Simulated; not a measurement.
# Zn2Na2Sb2, r2SCAN0: a self-consistent calculation at fixed positions

Program: an electronic-structure code (development build), plane waves with its own PAW datasets. The cell matches entry 7221369 of the Crystallography Open Database, at 1.012 times its volume per atom.

## Input

Lengths are in Å, energies in eV and positions fractional. Keys for the starting density, mixing and convergence are left out.

```yaml
crystal:
  lattice:
    - [4.457345, 0.0, 0.0]
    - [0.0, 4.457345, 0.0]
    - [0.0, 0.0, 7.519259]
  atoms:
    - { symbol: Zn, position: [0.75, 0.25, 0.5] }
    - { symbol: Zn, position: [0.25, 0.75, 0.5] }
    - { symbol: Na, position: [0.25, 0.25, 0.153] }
    - { symbol: Na, position: [0.75, 0.75, 0.847] }
    - { symbol: Sb, position: [0.25, 0.25, 0.721] }
    - { symbol: Sb, position: [0.75, 0.75, 0.279] }
kpoints:
  mp_grid: { grid: [2, 2, 1], shift: [0, 0, 0] }
magnetization:
  spin_polarized: false
scf:
  occupations: { method: gaussian, width: 0.0342 }
hamiltonian:
  pseudopotentials: { kind: paw }
  xc: r2scan0
basis:
  ecutwfc: 500
```

## Result

The hybrid ran on the mesh above. Its free energy and density were then corrected to a 4×4×3 mesh, by adding the change that an r2SCAN run showed between the two meshes.

- Free energy: -22625.8677 eV per cell, -3770.9780 eV per atom (its zero depends on the PAW datasets)
- Valence electrons: 72
- k-points at the start of the run: 3
- Spin: not polarised

Electrons near each atom are the smooth valence density's integral over a sphere (radii in Å: Zn 1.40, Na 1.40, Sb 1.40). The spheres may overlap, only waves up to 11 Å⁻¹ are summed, and the values aren't ionic charges.

| Atom | Electrons |
|---|---|
| Zn 1 | 11.14 |
| Zn 2 | 11.14 |
| Na 3 | 8.21 |
| Na 4 | 8.21 |
| Sb 5 | 13.21 |
| Sb 6 | 13.21 |

Long-wave Fourier components of the smooth valence density, as its integral over the cell times exp(-iG·r), in electrons:

| h k l | d, Å | Re | Im |
|---|---|---|---|
| 0 0 1 | 7.519 | -17.7 | 0.00 |
| 0 1 1 | 3.834 | 9.14 | 0.00 |
| 0 1 -1 | 3.834 | -9.14 | 0.00 |
| 1 0 1 | 3.834 | 9.14 | 0.00 |
| 1 0 -1 | 3.834 | -9.14 | 0.00 |
| 0 0 2 | 3.760 | -5.94 | 0.00 |
| 1 1 0 | 3.152 | -14.7 | 0.00 |
| 1 -1 0 | 3.152 | 14.7 | 0.00 |
| 1 1 1 | 2.907 | -21.0 | 0.00 |
| 1 1 -1 | 2.907 | -21.0 | 0.00 |
| 1 -1 1 | 2.907 | 21.0 | 0.00 |
| 1 -1 -1 | 2.907 | 21.0 | 0.00 |
| 0 1 2 | 2.874 | -18.3 | 0.00 |
| 0 1 -2 | 2.874 | 18.3 | 0.00 |

This state isn't known to be the ground state.
